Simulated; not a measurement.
# Ga6Cl10, a composed functional: a self-consistent calculation at fixed positions

Program: an electronic-structure code (development build), plane waves with its own PAW datasets. The cell is a known structure type with other elements put in, at an estimated volume. It was generated, and needn't be a real material.

## Input

Lengths are in Å, energies in eV and positions fractional. Keys for the starting density, mixing and convergence are left out.

```yaml
crystal:
  lattice:
    - [8.666415, 0.0, 0.0]
    - [-4.333208, 7.505337, 0.0]
    - [0.0, 0.0, 5.87236]
  atoms:
    - { symbol: Ga, position: [0.6, 0.0, 0.25] }
    - { symbol: Ga, position: [0.6, 0.6, 0.75] }
    - { symbol: Ga, position: [0.0, 0.6, 0.25] }
    - { symbol: Ga, position: [0.4, 0.0, 0.75] }
    - { symbol: Ga, position: [0.4, 0.4, 0.25] }
    - { symbol: Ga, position: [0.0, 0.4, 0.75] }
    - { symbol: Cl, position: [0.3333, 0.6667, 0.0] }
    - { symbol: Cl, position: [0.6666, 0.3333, 0.5] }
    - { symbol: Cl, position: [0.6667, 0.3333, 0.0] }
    - { symbol: Cl, position: [0.3334, 0.6667, 0.5] }
    - { symbol: Cl, position: [0.23, 0.0, 0.25] }
    - { symbol: Cl, position: [0.23, 0.23, 0.75] }
    - { symbol: Cl, position: [0.0, 0.23, 0.25] }
    - { symbol: Cl, position: [0.77, 0.0, 0.75] }
    - { symbol: Cl, position: [0.77, 0.77, 0.25] }
    - { symbol: Cl, position: [0.0, 0.77, 0.75] }
kpoints:
  mp_grid: { grid: [3, 3, 3], shift: [0.0, 0.0, 0.5] }
magnetization:
  spin_polarized: false
scf:
  occupations: { method: fermi_dirac }
  lower_state_search: "off"
hamiltonian:
  pseudopotentials: { kind: paw }
  xc: { exchange: rpw86, correlation: lyp }
basis:
  ecutwfc: 420
```

## Result

- Free energy: -33854.3229 eV per cell, -2115.8952 eV per atom (its zero depends on the PAW datasets)
- Energy extrapolated to zero smearing: -33854.0549 eV per cell
- Valence electrons: 148
- k-points at the start of the run: 10
- Spin: not polarised

Electrons near each atom are the smooth valence density's integral over a sphere (radii in Å: Ga 1.40, Cl 1.28). The spheres may overlap, only waves up to 11 Å⁻¹ are summed, and the values aren't ionic charges.

| Atom | Electrons |
|---|---|
| Ga 1 | 11.41 |
| Ga 2 | 11.41 |
| Ga 3 | 11.41 |
| Ga 4 | 11.41 |
| Ga 5 | 11.41 |
| Ga 6 | 11.41 |
| Cl 7 | 6.14 |
| Cl 8 | 6.14 |
| Cl 9 | 6.14 |
| Cl 10 | 6.14 |
| Cl 11 | 6.07 |
| Cl 12 | 6.07 |
| Cl 13 | 6.07 |
| Cl 14 | 6.07 |
| Cl 15 | 6.07 |
| Cl 16 | 6.07 |

Long-wave Fourier components of the smooth valence density, as its integral over the cell times exp(-iG·r), in electrons:

| h k l | d, Å | Re | Im |
|---|---|---|---|
| 0 1 0 | 7.505 | -11.4 | 0.00 |
| 1 0 0 | 7.505 | -11.4 | 0.00 |
| 1 -1 0 | 7.505 | -11.4 | 0.00 |
| 1 1 0 | 4.333 | -14.6 | 0.00 |
| 1 -2 0 | 4.333 | -14.6 | 0.00 |
| 2 -1 0 | 4.333 | -14.6 | 0.00 |
| 0 2 0 | 3.753 | 14.7 | 0.00 |
| 2 0 0 | 3.753 | 14.7 | 0.00 |
| 2 -2 0 | 3.753 | 14.7 | 0.00 |
| 1 1 1 | 3.487 | 26.3 | 0.00 |
| 1 1 -1 | 3.487 | -26.3 | 0.00 |
| 1 -2 1 | 3.487 | 26.3 | 0.00 |
| 1 -2 -1 | 3.487 | -26.3 | 0.00 |
| 2 -1 1 | 3.487 | -26.3 | 0.00 |

This state isn't known to be the ground state.
